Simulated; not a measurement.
# MgCdF6, a composed functional +U: a self-consistent calculation at fixed positions

Program: an electronic-structure code (development build), plane waves with its own PAW datasets. The cell is a known structure type with other elements put in, then strained and with its atoms displaced. It was generated, and needn't be a real material.

## Input

Lengths are in Å, energies in eV and positions fractional. Keys for the starting density, mixing and convergence are left out.

```yaml
crystal:
  lattice:
    - [2.57634, 4.604254, -0.010795]
    - [-2.482361, 4.549995, 0.018413]
    - [-2.539575, 1.502474, 4.561258]
  atoms:
    - { symbol: Mg, position: [0.110198, 0.948665, 0.978176] }
    - { symbol: Cd, position: [0.48718, 0.042317, 0.451422] }
    - { symbol: F, position: [0.209539, 0.877241, 0.73426] }
    - { symbol: F, position: [0.929187, 0.490368, 0.735808] }
    - { symbol: F, position: [0.632671, 0.100077, 0.790841] }
    - { symbol: F, position: [0.793036, 0.108583, 0.207785] }
    - { symbol: F, position: [0.072326, 0.467567, 0.265309] }
    - { symbol: F, position: [0.369255, 0.874767, 0.193881] }
kpoints:
  mp_grid: { grid: [4, 5, 4], shift: [0.0, 0.0, 0.0] }
magnetization:
  spin_polarized: false
scf:
  occupations: { method: fermi_dirac, width: 0.1331 }
  lower_state_search: "off"
hamiltonian:
  pseudopotentials: { kind: paw }
  xc: { exchange: { pbe: 0.23, rpbe: 0.77 }, correlation: pbe }
  hubbard:
    projectors: all-electron-ortho-atomic
    sites: [{ species: Cd, l: d, u_eff: 3.54 }]
basis:
  ecutwfc: 420
```

## Result

- Free energy: -15041.8975 eV per cell, -1880.2372 eV per atom (its zero depends on the PAW datasets)
- Energy extrapolated to zero smearing: -15041.6368 eV per cell
- Valence electrons: 72
- k-points at the start of the run: 42
- Spin: not polarised

Electrons near each atom are the smooth valence density's integral over a sphere (radii in Å: Mg 1.40, Cd 1.40, F 0.96). The spheres may overlap, only waves up to 11 Å⁻¹ are summed, and the values aren't ionic charges.

| Atom | Electrons |
|---|---|
| Mg 1 | 12.32 |
| Cd 2 | 18.94 |
| F 3 | 6.80 |
| F 4 | 6.58 |
| F 5 | 6.54 |
| F 6 | 6.58 |
| F 7 | 6.66 |
| F 8 | 6.80 |

Eigenvalues of the Hubbard occupation matrices (for one spin):

- Cd 2 4d: 0.93 0.99 1.00 1.00 1.00

Long-wave Fourier components of the smooth valence density, as its integral over the cell times exp(-iG·r), in electrons:

| h k l | d, Å | Re | Im |
|---|---|---|---|
| 0 0 1 | 4.545 | -3.79 | -3.35 |
| 1 1 0 | 4.336 | -9.68 | -1.24 |
| 1 0 0 | 4.233 | -3.65 | -6.53 |
| 0 1 1 | 4.190 | -5.22 | 2.59 |
| 1 1 1 | 3.803 | 23.6 | 0.92 |
| 1 0 -1 | 3.752 | 18.9 | -7.30 |
| 0 1 0 | 3.672 | 27.8 | -1.85 |
| 1 1 -1 | 2.731 | 19.0 | -8.84 |
| 0 1 2 | 2.706 | 16.9 | 5.25 |
| 1 0 1 | 2.698 | 12.7 | 2.54 |
| 2 1 0 | 2.637 | -1.69 | -8.57 |
| 1 2 1 | 2.588 | 8.84 | -3.47 |
| 1 -1 -1 | 2.529 | -0.20 | -2.75 |
| 1 1 2 | 2.345 | -7.38 | -7.65 |

This state isn't known to be the ground state.
